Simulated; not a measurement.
# SbS4Cu3, PBE with on-site exact exchange: a self-consistent calculation at fixed positions

Program: an electronic-structure code (development build), plane waves with its own PAW datasets. The cell is strained, with displaced atoms. It was generated, and needn't be a real material.

## Input

Lengths are in Å, energies in eV and positions fractional. Keys for the starting density, mixing and convergence are left out.

```yaml
crystal:
  lattice:
    - [-0.014627, 5.525947, -0.009167]
    - [5.405894, -0.014627, 0.067235]
    - [2.628398, 2.764827, -5.333894]
  atoms:
    - { symbol: Sb, position: [0.016435, 0.000835, 0.991366] }
    - { symbol: S, position: [0.374894, 0.368023, 0.750139] }
    - { symbol: S, position: [0.60793, 0.104922, 0.266767] }
    - { symbol: S, position: [0.886963, 0.880495, 0.756588] }
    - { symbol: S, position: [0.139351, 0.612339, 0.240862] }
    - { symbol: Cu, position: [0.757334, 0.25571, 0.51429] }
    - { symbol: Cu, position: [0.2403, 0.752745, 0.506598] }
    - { symbol: Cu, position: [0.507483, 0.518211, 0.987303] }
kpoints:
  mp_grid: { grid: [4, 4, 4], shift: [0.0, 0.0, 0.5] }
magnetization:
  spin_polarized: true
scf:
  occupations: { method: gaussian, width: 0.0213 }
hamiltonian:
  pseudopotentials: { kind: paw }
  xc: pbe
  hubbard:
    projectors: all-electron-ortho-atomic
    sites: [{ species: Cu, l: d, exx: { coeff: 0.18 } }]
basis:
  ecutwfc: 420
```

## Result

- Free energy: -29943.8063 eV per cell, -3742.9758 eV per atom (its zero depends on the PAW datasets)
- Energy extrapolated to zero smearing: -29943.8063 eV per cell
- Valence electrons: 96
- k-points at the start of the run: 32
- Spin: collinear, with every site's spin moment under 0.01 μB

Electrons near each atom are the smooth valence density's integral over a sphere (radii in Å: Sb 1.40, S 1.32, Cu 1.40). The spheres may overlap, only waves up to 11 Å⁻¹ are summed, and the values aren't ionic charges.

| Atom | Electrons |
|---|---|
| Sb 1 | 13.37 |
| S 2 | 5.50 |
| S 3 | 5.36 |
| S 4 | 5.56 |
| S 5 | 5.45 |
| Cu 6 | 18.62 |
| Cu 7 | 18.68 |
| Cu 8 | 18.64 |

Long-wave Fourier components of the smooth valence density, as its integral over the cell times exp(-iG·r), in electrons:

| h k l | d, Å | Re | Im |
|---|---|---|---|
| 0 0 1 | 5.362 | -5.11 | 4.28 |
| 1 0 1 | 4.919 | -7.60 | -0.52 |
| 1 0 0 | 4.905 | -3.88 | -1.25 |
| 0 1 0 | 4.875 | -5.08 | 1.79 |
| 0 1 1 | 4.779 | -4.17 | 1.73 |
| 1 -1 0 | 3.874 | -5.69 | -0.64 |
| 1 1 1 | 3.854 | -5.51 | 1.86 |
| 1 -1 1 | 3.171 | 54.7 | 12.3 |
| 1 1 0 | 3.152 | 53.0 | 7.31 |
| 1 -1 -1 | 3.111 | 52.7 | -9.62 |
| 1 1 2 | 3.106 | 52.8 | -15.4 |
| 0 1 -1 | 3.016 | -6.59 | 2.53 |
| 1 0 2 | 3.006 | -3.39 | -1.86 |
| 1 0 -1 | 2.997 | -6.16 | -0.33 |

This state isn't known to be the ground state.
